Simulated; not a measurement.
# Sr2Cd4, PBE: a self-consistent calculation at fixed positions

Program: an electronic-structure code (development build), plane waves with its own PAW datasets. The cell is strained, with displaced atoms. It was generated, and needn't be a real material.

## Input

Lengths are in Å, energies in eV and positions fractional. Keys for the starting density, mixing and convergence are left out.

```yaml
crystal:
  lattice:
    - [-2.709635, 4.071181, 4.158405]
    - [5.30113, -0.066859, -0.007186]
    - [2.60353, 4.249892, -4.391102]
  atoms:
    - { symbol: Sr, position: [0.336021, 0.068487, 0.23403] }
    - { symbol: Sr, position: [0.727152, 0.968845, 0.811396] }
    - { symbol: Cd, position: [0.868838, 0.320859, 0.29755] }
    - { symbol: Cd, position: [0.340934, 0.294528, 0.685697] }
    - { symbol: Cd, position: [0.107389, 0.650963, 0.794721] }
    - { symbol: Cd, position: [0.66394, 0.597708, 0.423904] }
kpoints:
  mp_grid: { grid: [3, 4, 3], shift: [0.5, 0.5, 0.5] }
magnetization:
  spin_polarized: false
scf:
  occupations: { method: gaussian, width: 0.1034 }
  lower_state_search: "off"
hamiltonian:
  pseudopotentials: { kind: paw }
  xc: pbe
basis:
  ecutwfc: 420
```

## Result

- Free energy: -40107.3538 eV per cell, -6684.5590 eV per atom (its zero depends on the PAW datasets)
- Energy extrapolated to zero smearing: -40107.3395 eV per cell
- Valence electrons: 100
- k-points at the start of the run: 18
- Spin: not polarised

Electrons near each atom are the smooth valence density's integral over a sphere (radii in Å: Sr 1.40, Cd 1.40). The spheres may overlap, only waves up to 11 Å⁻¹ are summed, and the values aren't ionic charges.

| Atom | Electrons |
|---|---|
| Sr 1 | 8.00 |
| Sr 2 | 8.00 |
| Cd 3 | 18.72 |
| Cd 4 | 18.83 |
| Cd 5 | 18.68 |
| Cd 6 | 18.85 |

Long-wave Fourier components of the smooth valence density, as its integral over the cell times exp(-iG·r), in electrons:

| h k l | d, Å | Re | Im |
|---|---|---|---|
| 0 0 1 | 6.129 | -19.6 | 7.85 |
| 1 0 0 | 5.791 | 2.11 | 3.26 |
| 1 -1 0 | 4.521 | -1.12 | -11.0 |
| 1 -1 -1 | 4.510 | -16.9 | -1.49 |
| 0 1 0 | 4.494 | -22.3 | -9.37 |
| 0 1 1 | 4.418 | 4.10 | 5.68 |
| 1 0 -1 | 4.266 | -18.2 | -11.3 |
| 1 0 1 | 4.154 | 38.9 | -11.5 |
| 0 1 -1 | 3.146 | 23.0 | 5.47 |
| 1 -1 1 | 3.132 | -16.8 | 12.6 |
| 1 -1 -2 | 3.121 | 23.5 | 13.9 |
| 0 1 2 | 3.068 | -15.6 | 4.09 |
| 0 0 2 | 3.064 | -32.4 | 18.6 |
| 2 -1 -1 | 3.061 | -2.52 | 5.22 |

This state isn't known to be the ground state.
